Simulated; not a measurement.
# Sr2Se2Br2, a composed functional: a self-consistent calculation at fixed positions

Program: an electronic-structure code (development build), plane waves with its own PAW datasets. The cell is a known structure type with other elements put in, at an estimated volume, with no exact symmetry. It was generated, and needn't be a real material.

## Input

Lengths are in Å, energies in eV and positions fractional. Keys for the starting density, mixing and convergence are left out.

```yaml
crystal:
  lattice:
    - [4.45423335, 0.06949711, 0.06350293]
    - [0.06949711, 4.45575175, -0.03578234]
    - [0.10708982, -0.06034199, 7.76026084]
  atoms:
    - { symbol: Sr, position: [0.242022, 0.274845, 0.172309] }
    - { symbol: Sr, position: [0.759794, 0.675821, 0.841355] }
    - { symbol: Se, position: [0.753182, 0.241915, 0.031001] }
    - { symbol: Se, position: [0.301166, 0.759296, 0.01219] }
    - { symbol: Br, position: [0.203858, 0.139524, 0.647318] }
    - { symbol: Br, position: [0.793022, 0.802223, 0.332593] }
kpoints:
  mp_grid: { grid: [4, 4, 3], shift: [0.0, 0.0, 0.0] }
magnetization:
  spin_polarized: false
scf:
  occupations: { method: fermi_dirac }
  lower_state_search: "off"
hamiltonian:
  pseudopotentials: { kind: paw }
  xc: { exchange: { pbe: 0.3, rpbe: 0.7 }, correlation: pbesol }
basis:
  ecutwfc: 420
```

## Result

- Free energy: -23661.7819 eV per cell, -3943.6303 eV per atom (its zero depends on the PAW datasets)
- Energy extrapolated to zero smearing: -23661.6962 eV per cell
- Valence electrons: 66
- k-points at the start of the run: 26
- Spin: not polarised

Electrons near each atom are the smooth valence density's integral over a sphere (radii in Å: Sr 1.40, Se 1.40, Br 1.40). The spheres may overlap, only waves up to 11 Å⁻¹ are summed, and the values aren't ionic charges.

| Atom | Electrons |
|---|---|
| Sr 1 | 8.57 |
| Sr 2 | 8.43 |
| Se 3 | 15.43 |
| Se 4 | 15.41 |
| Br 5 | 6.04 |
| Br 6 | 6.06 |

Long-wave Fourier components of the smooth valence density, as its integral over the cell times exp(-iG·r), in electrons:

| h k l | d, Å | Re | Im |
|---|---|---|---|
| 0 0 1 | 7.757 | 31.6 | -4.85 |
| 0 1 0 | 4.454 | 1.98 | 0.17 |
| 1 0 0 | 4.451 | -0.52 | 0.62 |
| 1 0 1 | 3.909 | -6.78 | 1.57 |
| 0 1 -1 | 3.890 | 2.27 | 0.90 |
| 0 0 2 | 3.879 | 15.0 | -6.63 |
| 0 1 1 | 3.835 | -8.06 | -0.35 |
| 1 0 -1 | 3.814 | -2.53 | 0.96 |
| 1 1 0 | 3.199 | 7.97 | -6.19 |
| 1 -1 0 | 3.100 | -7.28 | 1.24 |
| 1 1 1 | 2.967 | 23.3 | -5.48 |
| 1 0 2 | 2.966 | -14.6 | 0.30 |
| 0 1 -2 | 2.949 | 15.7 | 3.32 |
| 1 1 -1 | 2.949 | 13.4 | -2.23 |

This state isn't known to be the ground state.
